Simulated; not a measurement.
# La2Fe2As2O2, r2SCAN: a self-consistent calculation at fixed positions

Program: an electronic-structure code (development build), plane waves with its own PAW datasets. The cell is disordered. It was generated, and needn't be a real material.

## Input

Lengths are in Å, energies in eV and positions fractional. Keys for the starting density, mixing and convergence are left out.

```yaml
crystal:
  lattice:
    - [4.882933, 0.862631, -0.342741]
    - [-1.208247, 6.067007, -0.487683]
    - [1.033137, -0.483034, 4.83039]
  atoms:
    - { symbol: La, position: [0.678913, 0.002143, 0.839978] }
    - { symbol: La, position: [0.205843, 0.682276, 0.524839] }
    - { symbol: Fe, position: [0.493604, 0.452541, 0.024191] }
    - { symbol: Fe, position: [0.138118, 0.015585, 0.176796] }
    - { symbol: As, position: [0.190908, 0.261207, 0.697737] }
    - { symbol: As, position: [0.926656, 0.629393, 0.041021] }
    - { symbol: O, position: [0.63121, 0.366995, 0.599818] }
    - { symbol: O, position: [0.885651, 0.30237, 0.327358] }
kpoints:
  mp_grid: { grid: [4, 3, 4], shift: [0.0, 0.5, 0.0] }
magnetization:
  spin_polarized: false
scf:
  occupations: { method: gaussian, width: 0.0227 }
  lower_state_search: "off"
hamiltonian:
  pseudopotentials: { kind: paw }
  xc: r2scan
basis:
  ecutwfc: 500
```

## Result

- Free energy: -32360.3910 eV per cell, -4045.0489 eV per atom (its zero depends on the PAW datasets)
- Energy extrapolated to zero smearing: -32360.3897 eV per cell
- Valence electrons: 96
- k-points at the start of the run: 26
- Spin: not polarised

Electrons near each atom are the smooth valence density's integral over a sphere (radii in Å: La 1.40, Fe 1.40, As 1.40, O 0.95). The spheres may overlap, only waves up to 11 Å⁻¹ are summed, and the values aren't ionic charges.

| Atom | Electrons |
|---|---|
| La 1 | 8.29 |
| La 2 | 8.35 |
| Fe 3 | 15.63 |
| Fe 4 | 15.46 |
| As 5 | 14.06 |
| As 6 | 14.23 |
| O 7 | 5.49 |
| O 8 | 5.46 |

Long-wave Fourier components of the smooth valence density, as its integral over the cell times exp(-iG·r), in electrons:

| h k l | d, Å | Re | Im |
|---|---|---|---|
| 0 1 0 | 6.064 | -10.3 | -11.4 |
| 1 0 0 | 4.934 | 10.4 | -10.4 |
| 0 0 1 | 4.815 | 18.1 | -0.43 |
| 0 1 -1 | 4.233 | -13.9 | 12.0 |
| 1 1 0 | 3.845 | 6.54 | -1.41 |
| 1 -1 0 | 3.809 | 15.8 | -15.2 |
| 1 0 1 | 3.673 | -2.18 | -4.26 |
| 0 1 1 | 3.433 | 3.02 | 3.02 |
| 1 -1 1 | 3.381 | 1.28 | -12.7 |
| 1 0 -1 | 3.257 | -2.09 | 15.9 |
| 1 1 -1 | 3.067 | 10.6 | 19.3 |
| 0 2 0 | 3.032 | 7.78 | -0.61 |
| 1 1 1 | 2.947 | -11.7 | -8.71 |
| 0 2 -1 | 2.853 | 27.0 | 8.02 |

This state isn't known to be the ground state.
